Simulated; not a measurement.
# B4W4Co4, r2SCAN: a self-consistent calculation at fixed positions

Program: an electronic-structure code (development build), plane waves with its own PAW datasets. The cell matches entry 1511056 of the Crystallography Open Database, at 1.032 times its volume per atom.

## Input

Lengths are in Å, energies in eV and positions fractional. Keys for the starting density, mixing and convergence are left out.

```yaml
crystal:
  lattice:
    - [5.805603, 0.0, 0.0]
    - [0.0, 3.236788, 0.0]
    - [0.0, 0.0, 6.722171]
  atoms:
    - { symbol: B, position: [0.765, 0.25, 0.623] }
    - { symbol: B, position: [0.735, 0.75, 0.123] }
    - { symbol: B, position: [0.265, 0.25, 0.877] }
    - { symbol: B, position: [0.235, 0.75, 0.377] }
    - { symbol: W, position: [0.021, 0.25, 0.18] }
    - { symbol: W, position: [0.479, 0.75, 0.68] }
    - { symbol: W, position: [0.521, 0.25, 0.32] }
    - { symbol: W, position: [0.979, 0.75, 0.82] }
    - { symbol: Co, position: [0.142, 0.25, 0.561] }
    - { symbol: Co, position: [0.358, 0.75, 0.061] }
    - { symbol: Co, position: [0.642, 0.25, 0.939] }
    - { symbol: Co, position: [0.858, 0.75, 0.439] }
kpoints:
  mp_grid: { grid: [3, 6, 3], shift: [0.5, 0.0, 0.5] }
magnetization:
  spin_polarized: false
scf:
  occupations: { method: fermi_dirac }
  lower_state_search: "off"
hamiltonian:
  pseudopotentials: { kind: paw }
  xc: r2scan
basis:
  ecutwfc: 500
```

## Result

- Free energy: -62745.7243 eV per cell, -5228.8104 eV per atom (its zero depends on the PAW datasets)
- Energy extrapolated to zero smearing: -62745.6545 eV per cell
- Valence electrons: 136
- k-points at the start of the run: 16
- Spin: not polarised

Electrons near each atom are the smooth valence density's integral over a sphere (radii in Å: B 1.15, W 1.40, Co 1.39). The spheres may overlap, only waves up to 11 Å⁻¹ are summed, and the values aren't ionic charges.

| Atom | Electrons |
|---|---|
| B 1 | 3.12 |
| B 2 | 3.12 |
| B 3 | 3.12 |
| B 4 | 3.12 |
| W 5 | 12.64 |
| W 6 | 12.64 |
| W 7 | 12.64 |
| W 8 | 12.64 |
| Co 9 | 17.59 |
| Co 10 | 17.59 |
| Co 11 | 17.59 |
| Co 12 | 17.59 |

Long-wave Fourier components of the smooth valence density, as its integral over the cell times exp(-iG·r), in electrons:

| h k l | d, Å | Re | Im |
|---|---|---|---|
| 1 0 1 | 4.394 | -17.5 | 0.00 |
| 1 0 -1 | 4.394 | -17.5 | 0.00 |
| 0 0 2 | 3.361 | 17.7 | 0.00 |
| 0 1 1 | 2.916 | -3.28 | 0.00 |
| 0 1 -1 | 2.916 | 3.28 | 0.00 |
| 1 0 2 | 2.909 | -24.5 | 0.00 |
| 1 0 -2 | 2.909 | 24.5 | 0.00 |
| 2 0 0 | 2.903 | 11.4 | 0.00 |
| 2 0 1 | 2.665 | 10.8 | 0.00 |
| 2 0 -1 | 2.665 | -10.8 | 0.00 |
| 1 1 1 | 2.606 | 29.3 | 0.00 |
| 1 1 -1 | 2.606 | 29.3 | 0.00 |
| 1 -1 1 | 2.606 | -29.3 | 0.00 |
| 1 -1 -1 | 2.606 | -29.3 | 0.00 |

This state isn't known to be the ground state.
